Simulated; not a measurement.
# S3Ba2, HSE06: a self-consistent calculation at fixed positions

Program: an electronic-structure code (development build), plane waves with its own PAW datasets. The cell is a known structure type with other elements put in, at an estimated volume. It was generated, and needn't be a real material.

## Input

Lengths are in Å, energies in eV and positions fractional. Keys for the starting density, mixing and convergence are left out.

```yaml
crystal:
  lattice:
    - [-2.266676, 3.758036, 4.695546]
    - [4.533352, 0.0, 0.0]
    - [2.266676, 3.758036, -4.695546]
  atoms:
    - { symbol: S, position: [0.0, 0.0, 0.0] }
    - { symbol: S, position: [0.7032, 0.5, 0.7032] }
    - { symbol: S, position: [0.2968, 0.5, 0.2968] }
    - { symbol: Ba, position: [0.7245, 0.2245, 0.2755] }
    - { symbol: Ba, position: [0.2755, 0.7755, 0.7245] }
kpoints:
  mp_grid: { grid: [2, 3, 2], shift: [0, 0, 0] }
magnetization:
  spin_polarized: false
scf:
  occupations: { method: fermi_dirac }
hamiltonian:
  pseudopotentials: { kind: paw }
  xc: hse06
basis:
  ecutwfc: 420
```

## Result

The hybrid ran on the mesh above. Its free energy and density were then corrected to a 3×5×3 mesh, by adding the change that a PBE run showed between the two meshes.

- Free energy: -14622.3408 eV per cell, -2924.4682 eV per atom (its zero depends on the PAW datasets)
- Valence electrons: 38
- k-points at the start of the run: 6
- Spin: not polarised

Electrons near each atom are the smooth valence density's integral over a sphere (radii in Å: S 1.32, Ba 1.40). The spheres may overlap, only waves up to 11 Å⁻¹ are summed, and the values aren't ionic charges.

| Atom | Electrons |
|---|---|
| S 1 | 5.04 |
| S 2 | 5.11 |
| S 3 | 5.11 |
| Ba 4 | 7.29 |
| Ba 5 | 7.29 |

Long-wave Fourier components of the smooth valence density, as its integral over the cell times exp(-iG·r), in electrons:

| h k l | d, Å | Re | Im |
|---|---|---|---|
| 0 0 1 | 5.868 | -0.17 | 0.00 |
| 1 0 0 | 5.868 | -0.17 | 0.00 |
| 1 0 -1 | 4.696 | 2.05 | 0.00 |
| 0 1 0 | 4.083 | -2.32 | 0.00 |
| 1 -1 -1 | 4.083 | -2.32 | 0.00 |
| 0 1 1 | 3.882 | -4.00 | 0.00 |
| 1 -1 0 | 3.882 | -4.00 | 0.00 |
| 1 0 1 | 3.758 | 7.22 | 0.00 |
| 0 1 -1 | 2.992 | 10.6 | 0.00 |
| 1 1 0 | 2.992 | 10.6 | 0.00 |
| 1 -1 -2 | 2.992 | 10.6 | 0.00 |
| 2 -1 -1 | 2.992 | 10.6 | 0.00 |
| 0 0 2 | 2.934 | -7.99 | 0.00 |
| 2 0 0 | 2.934 | -7.99 | 0.00 |

This state isn't known to be the ground state.
